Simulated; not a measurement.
# Sc2Cu2Se8Gd4, a composed functional: a self-consistent calculation at fixed positions

Program: an electronic-structure code (development build), plane waves with its own PAW datasets. The cell is a known structure type with other elements put in, at an estimated volume. It was generated, and needn't be a real material.

## Input

Lengths are in Å, energies in eV and positions fractional. Keys for the starting density, mixing and convergence are left out.

```yaml
crystal:
  lattice:
    - [3.966516, 0.0, 0.0]
    - [1.983258, -6.787868, 0.0]
    - [0.0, 0.0, -13.749404]
  atoms:
    - { symbol: Sc, position: [0.10992, 0.78016, 0.75] }
    - { symbol: Sc, position: [0.89008, 0.21984, 0.25] }
    - { symbol: Cu, position: [0.83736, 0.32528, 0.75] }
    - { symbol: Cu, position: [0.16264, 0.67472, 0.25] }
    - { symbol: Se, position: [0.0, 0.0, 0.0] }
    - { symbol: Se, position: [0.0, 0.0, 0.5] }
    - { symbol: Gd, position: [0.36565, 0.2687, 0.93689] }
    - { symbol: Gd, position: [0.63435, 0.7313, 0.43689] }
    - { symbol: Gd, position: [0.63435, 0.7313, 0.06311] }
    - { symbol: Gd, position: [0.36565, 0.2687, 0.56311] }
    - { symbol: Se, position: [0.43027, 0.13946, 0.75] }
    - { symbol: Se, position: [0.56973, 0.86054, 0.25] }
    - { symbol: Se, position: [0.26354, 0.47292, 0.38928] }
    - { symbol: Se, position: [0.73646, 0.52708, 0.88928] }
    - { symbol: Se, position: [0.73646, 0.52708, 0.61072] }
    - { symbol: Se, position: [0.26354, 0.47292, 0.11072] }
kpoints:
  mp_grid: { grid: [5, 3, 2], shift: [0.5, 0.5, 0.0] }
magnetization:
  spin_polarized: false
scf:
  occupations: { method: cold, width: 0.0467 }
  lower_state_search: "off"
hamiltonian:
  pseudopotentials: { kind: paw }
  xc: { exchange: { rpbe: 0.25, rpw86: 0.75 }, correlation: lyp }
basis:
  ecutwfc: 420
```

## Result

- Free energy: -99056.3819 eV per cell, -6191.0239 eV per atom (its zero depends on the PAW datasets)
- Energy extrapolated to zero smearing: -99056.3839 eV per cell
- Valence electrons: 260
- k-points at the start of the run: 16
- Spin: not polarised

Electrons near each atom are the smooth valence density's integral over a sphere (radii in Å: Sc 1.40, Cu 1.40, Se 1.40, Gd 1.40). The spheres may overlap, only waves up to 11 Å⁻¹ are summed, and the values aren't ionic charges.

| Atom | Electrons |
|---|---|
| Sc 1 | 9.26 |
| Sc 2 | 9.26 |
| Cu 3 | 18.89 |
| Cu 4 | 18.89 |
| Se 5 | 15.18 |
| Se 6 | 15.18 |
| Gd 7 | 16.04 |
| Gd 8 | 16.04 |
| Gd 9 | 16.04 |
| Gd 10 | 16.04 |
| Se 11 | 15.32 |
| Se 12 | 15.32 |
| Se 13 | 15.31 |
| Se 14 | 15.31 |
| Se 15 | 15.31 |
| Se 16 | 15.31 |

Long-wave Fourier components of the smooth valence density, as its integral over the cell times exp(-iG·r), in electrons:

| h k l | d, Å | Re | Im |
|---|---|---|---|
| 0 0 2 | 6.875 | 0.32 | 0.00 |
| 0 1 0 | 6.788 | -29.8 | 0.00 |
| 0 1 1 | 6.087 | 52.8 | 0.00 |
| 0 1 -1 | 6.087 | -52.8 | 0.00 |
| 0 1 2 | 4.830 | 7.92 | 0.00 |
| 0 1 -2 | 4.830 | 7.92 | 0.00 |
| 1 0 0 | 3.807 | -7.17 | 0.00 |
| 1 1 0 | 3.807 | -7.17 | 0.00 |
| 0 1 3 | 3.798 | 5.94 | 0.00 |
| 0 1 -3 | 3.798 | -5.94 | 0.00 |
| 1 0 1 | 3.669 | -24.6 | 0.00 |
| 1 0 -1 | 3.669 | 24.6 | 0.00 |
| 1 1 1 | 3.669 | 24.5 | 0.00 |
| 1 1 -1 | 3.669 | -24.5 | 0.00 |

A later search on this cell and these settings reached a state 5.9 meV per atom lower, so the state above isn't the ground state.
